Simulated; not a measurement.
# MgTl, PBE: a self-consistent calculation at fixed positions

Program: an electronic-structure code (development build), plane waves with its own PAW datasets. The cell is strained, with displaced atoms. It was generated, and needn't be a real material.

## Input

Lengths are in Å, energies in eV and positions fractional. Keys for the starting density, mixing and convergence are left out.

```yaml
crystal:
  lattice:
    - [3.680997, -0.003919, -0.074787]
    - [-0.003919, 3.677082, 0.012497]
    - [-0.074787, 0.012497, 3.6155]
  atoms:
    - { symbol: Mg, position: [0.999608, 0.009264, 0.974299] }
    - { symbol: Tl, position: [0.508697, 0.510812, 0.503591] }
kpoints:
  mp_grid: { grid: [5, 5, 5], shift: [0.0, 0.5, 0.5] }
magnetization:
  spin_polarized: false
scf:
  occupations: { method: fermi_dirac }
  lower_state_search: "off"
hamiltonian:
  pseudopotentials: { kind: paw }
  xc: pbe
basis:
  ecutwfc: 420
```

## Result

- Free energy: -13368.0272 eV per cell, -6684.0136 eV per atom (its zero depends on the PAW datasets)
- Energy extrapolated to zero smearing: -13368.0113 eV per cell
- Valence electrons: 23
- k-points at the start of the run: 63
- Spin: not polarised

Electrons near each atom are the smooth valence density's integral over a sphere (radii in Å: Mg 1.40, Tl 1.40). The spheres may overlap, only waves up to 11 Å⁻¹ are summed, and the values aren't ionic charges.

| Atom | Electrons |
|---|---|
| Mg 1 | 8.80 |
| Tl 2 | 11.35 |

Long-wave Fourier components of the smooth valence density, as its integral over the cell times exp(-iG·r), in electrons:

| h k l | d, Å | Re | Im |
|---|---|---|---|
| 1 0 0 | 3.679 | -0.71 | 0.48 |
| 0 1 0 | 3.677 | -0.70 | 0.12 |
| 0 0 1 | 3.613 | -0.74 | 1.42 |
| 1 0 -1 | 2.632 | 12.4 | -1.24 |
| 1 -1 0 | 2.603 | 12.4 | 0.48 |
| 1 1 0 | 2.598 | 12.3 | -1.07 |
| 0 1 1 | 2.586 | 12.3 | 0.17 |
| 0 1 -1 | 2.568 | 12.1 | -1.69 |
| 1 0 1 | 2.526 | 11.9 | 0.64 |
| 1 -1 -1 | 2.147 | 1.67 | -0.76 |
| 1 1 -1 | 2.134 | 1.61 | -0.87 |
| 1 1 1 | 2.086 | 1.83 | 1.22 |
| 1 -1 1 | 2.079 | 1.69 | 1.34 |
| 2 0 0 | 1.839 | 8.63 | -0.32 |

This state isn't known to be the ground state.
